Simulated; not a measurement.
# BaMg2LiGdGe2, PBE: a self-consistent calculation at fixed positions

Program: an electronic-structure code (development build), plane waves with its own PAW datasets. The cell is a crystal's, with a point defect. It was generated, and needn't be a real material.

## Input

Lengths are in Å, energies in eV and positions fractional. Keys for the starting density, mixing and convergence are left out.

```yaml
crystal:
  lattice:
    - [4.821978, 0.088563, 0.009946]
    - [-2.334291, 4.210529, 0.011415]
    - [-0.032321, -2.800747, 9.132469]
  atoms:
    - { symbol: Ba, position: [0.012099, 0.981738, 0.992208] }
    - { symbol: Mg, position: [0.836874, 0.671316, 0.558201] }
    - { symbol: Mg, position: [0.138967, 0.16644, 0.399704] }
    - { symbol: Li, position: [0.417581, 0.811133, 0.306175] }
    - { symbol: Gd, position: [0.535189, 0.153246, 0.70013] }
    - { symbol: Ge, position: [0.732258, 0.496432, 0.263147] }
    - { symbol: Ge, position: [0.254931, 0.447015, 0.700244] }
kpoints:
  mp_grid: { grid: [4, 5, 2], shift: [0.0, 0.5, 0.5] }
magnetization:
  spin_polarized: false
scf:
  occupations: { method: fermi_dirac }
  lower_state_search: "off"
hamiltonian:
  pseudopotentials: { kind: paw }
  xc: pbe
basis:
  ecutwfc: 420
```

## Result

- Free energy: -27918.1639 eV per cell, -3988.3091 eV per atom (its zero depends on the PAW datasets)
- Energy extrapolated to zero smearing: -27917.7192 eV per cell
- Valence electrons: 79
- k-points at the start of the run: 20
- Spin: not polarised

Electrons near each atom are the smooth valence density's integral over a sphere (radii in Å: Ba 1.40, Mg 1.40, Li 1.40, Gd 1.40, Ge 1.40). The spheres may overlap, only waves up to 11 Å⁻¹ are summed, and the values aren't ionic charges.

| Atom | Electrons |
|---|---|
| Ba 1 | 7.34 |
| Mg 2 | 9.01 |
| Mg 3 | 8.89 |
| Li 4 | 2.68 |
| Gd 5 | 16.12 |
| Ge 6 | 12.82 |
| Ge 7 | 13.18 |

Long-wave Fourier components of the smooth valence density, as its integral over the cell times exp(-iG·r), in electrons:

| h k l | d, Å | Re | Im |
|---|---|---|---|
| 0 0 1 | 9.143 | -19.2 | 10.9 |
| 0 0 2 | 4.572 | -19.6 | -8.70 |
| 1 0 0 | 4.214 | -1.67 | 2.04 |
| 0 1 -1 | 4.197 | -1.54 | -0.58 |
| 1 -1 0 | 4.083 | 11.0 | -14.8 |
| 0 1 0 | 4.071 | -8.33 | -11.9 |
| 1 0 -1 | 4.060 | -10.2 | 10.9 |
| 1 -1 1 | 3.954 | -11.0 | -3.12 |
| 1 0 1 | 3.631 | 13.0 | -9.71 |
| 0 1 -2 | 3.602 | 14.0 | 6.00 |
| 1 -1 -1 | 3.538 | 4.63 | 11.1 |
| 0 1 1 | 3.373 | 13.5 | 6.17 |
| 1 0 -2 | 3.353 | 16.1 | -8.16 |
| 1 -1 2 | 3.299 | 9.45 | 9.16 |

This state isn't known to be the ground state.
